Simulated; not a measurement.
# I6Cs2Te, r2SCAN: a self-consistent calculation at fixed positions

Program: an electronic-structure code (development build), plane waves with its own PAW datasets. The cell is strained, with displaced atoms. It was generated, and needn't be a real material.

## Input

Lengths are in Å, energies in eV and positions fractional. Keys for the starting density, mixing and convergence are left out.

```yaml
crystal:
  lattice:
    - [-0.001548, 5.897103, 5.885468]
    - [5.84418, 0.043931, 5.839988]
    - [5.883805, 5.891248, 0.004306]
  atoms:
    - { symbol: I, position: [0.762119, 0.250677, 0.255315] }
    - { symbol: I, position: [0.245177, 0.7743, 0.242009] }
    - { symbol: I, position: [0.250875, 0.734324, 0.767907] }
    - { symbol: I, position: [0.74376, 0.258402, 0.743732] }
    - { symbol: I, position: [0.236718, 0.253854, 0.748521] }
    - { symbol: I, position: [0.751555, 0.75823, 0.245304] }
    - { symbol: Cs, position: [0.262554, 0.225327, 0.250657] }
    - { symbol: Cs, position: [0.755602, 0.733995, 0.756201] }
    - { symbol: Te, position: [0.014156, 0.998587, 0.986036] }
kpoints:
  mp_grid: { grid: [3, 3, 3], shift: [0.5, 0.5, 0.0] }
magnetization:
  spin_polarized: false
scf:
  occupations: { method: gaussian, width: 0.1028 }
  lower_state_search: "off"
hamiltonian:
  pseudopotentials: { kind: paw }
  xc: r2scan
basis:
  ecutwfc: 500
```

## Result

- Free energy: -63543.1487 eV per cell, -7060.3499 eV per atom (its zero depends on the PAW datasets)
- Energy extrapolated to zero smearing: -63543.1487 eV per cell
- Valence electrons: 136
- k-points at the start of the run: 14
- Spin: not polarised

Electrons near each atom are the smooth valence density's integral over a sphere (radii in Å: I 1.40, Cs 1.40, Te 1.40). The spheres may overlap, only waves up to 11 Å⁻¹ are summed, and the values aren't ionic charges.

| Atom | Electrons |
|---|---|
| I 1 | 15.07 |
| I 2 | 15.09 |
| I 3 | 15.09 |
| I 4 | 15.07 |
| I 5 | 15.10 |
| I 6 | 15.09 |
| Cs 7 | 6.67 |
| Cs 8 | 6.67 |
| Te 9 | 13.85 |

Long-wave Fourier components of the smooth valence density, as the integral over the cell of the density times exp(-iG·r), in electrons:

| h k l | d, Å | Re | Im |
|---|---|---|---|
| 1 0 0 | 6.794 | 15.9 | -1.05 |
| 1 1 1 | 6.791 | 12.3 | 0.25 |
| 0 0 1 | 6.785 | 15.8 | 1.04 |
| 0 1 0 | 6.724 | 14.7 | -0.14 |
| 1 0 1 | 5.872 | 29.5 | -3.00 |
| 0 1 1 | 5.865 | 29.6 | -1.55 |
| 1 1 0 | 5.860 | 29.5 | -3.75 |
| 2 1 1 | 4.166 | -4.41 | -5.41 |
| 1 1 2 | 4.163 | -4.17 | 5.33 |
| 1 0 -1 | 4.160 | -4.38 | -3.89 |
| 1 -1 0 | 4.136 | -4.29 | -2.25 |
| 1 2 1 | 4.131 | -4.68 | -0.26 |
| 0 1 -1 | 4.130 | -4.41 | 8.70 |
| 2 1 2 | 3.552 | 12.8 | 0.45 |

This state isn't known to be the ground state.
